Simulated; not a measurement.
# Tl2Ta2S4, a composed functional: a self-consistent calculation at fixed positions

Program: an electronic-structure code (development build), plane waves with its own PAW datasets. The cell is a known structure type with other elements put in, at an estimated volume, with no exact symmetry. It was generated, and needn't be a real material.

## Input

Lengths are in Å, energies in eV and positions fractional. Keys for the starting density, mixing and convergence are left out.

```yaml
crystal:
  lattice:
    - [0.00248132, -0.00240011, 6.23403847]
    - [3.9142156, -3.91118789, 3.12008253]
    - [3.91187765, 3.91133126, -3.1169686]
  atoms:
    - { symbol: Tl, position: [0.25592, 0.996272, 0.006963] }
    - { symbol: Tl, position: [0.749134, 0.000686, 0.993618] }
    - { symbol: Ta, position: [0.757299, 0.495916, 0.501431] }
    - { symbol: Ta, position: [0.253266, 0.500153, 0.49794] }
    - { symbol: S, position: [0.661808, 0.499802, 0.825184] }
    - { symbol: S, position: [0.154114, 0.181296, 0.502321] }
    - { symbol: S, position: [0.343127, 0.497824, 0.181993] }
    - { symbol: S, position: [0.858276, 0.80799, 0.508032] }
kpoints:
  mp_grid: { grid: [4, 3, 3], shift: [0.0, 0.0, 0.0] }
magnetization:
  spin_polarized: false
scf:
  occupations: { method: fermi_dirac, width: 0.0177 }
  lower_state_search: "off"
hamiltonian:
  pseudopotentials: { kind: paw }
  xc: { exchange: slater, correlation: lyp }
basis:
  ecutwfc: 420
```

## Result

- Free energy: -44661.6854 eV per cell, -5582.7107 eV per atom (its zero depends on the PAW datasets)
- Energy extrapolated to zero smearing: -44661.6825 eV per cell
- Valence electrons: 76
- k-points at the start of the run: 19
- Spin: not polarised

Electrons near each atom are the smooth valence density's integral over a sphere (radii in Å: Tl 1.40, Ta 1.40, S 1.32). The spheres may overlap, only waves up to 11 Å⁻¹ are summed, and the values aren't ionic charges.

| Atom | Electrons |
|---|---|
| Tl 1 | 11.18 |
| Tl 2 | 11.18 |
| Ta 3 | 11.48 |
| Ta 4 | 11.49 |
| S 5 | 5.39 |
| S 6 | 5.44 |
| S 7 | 5.43 |
| S 8 | 5.48 |

Long-wave Fourier components of the smooth valence density, as its integral over the cell times exp(-iG·r), in electrons:

| h k l | d, Å | Re | Im |
|---|---|---|---|
| 0 0 1 | 5.532 | -5.07 | 0.14 |
| 0 1 0 | 5.532 | -5.52 | 0.00 |
| 1 1 0 | 4.878 | 0.11 | -0.01 |
| 1 1 -1 | 4.877 | 0.39 | 0.06 |
| 1 0 -1 | 4.874 | -0.15 | 0.06 |
| 1 0 0 | 4.873 | 0.34 | -0.13 |
| 0 1 1 | 3.913 | 28.0 | 0.41 |
| 0 1 -1 | 3.910 | 28.3 | 0.11 |
| 2 1 -1 | 3.117 | -16.8 | 1.01 |
| 1 2 0 | 3.053 | -8.30 | -0.16 |
| 1 1 1 | 3.052 | 7.45 | -0.28 |
| 1 2 -1 | 3.052 | 9.21 | 0.38 |
| 1 0 -2 | 3.051 | 9.18 | 0.24 |
| 1 1 -2 | 3.051 | -6.87 | -0.38 |

This state isn't known to be the ground state.
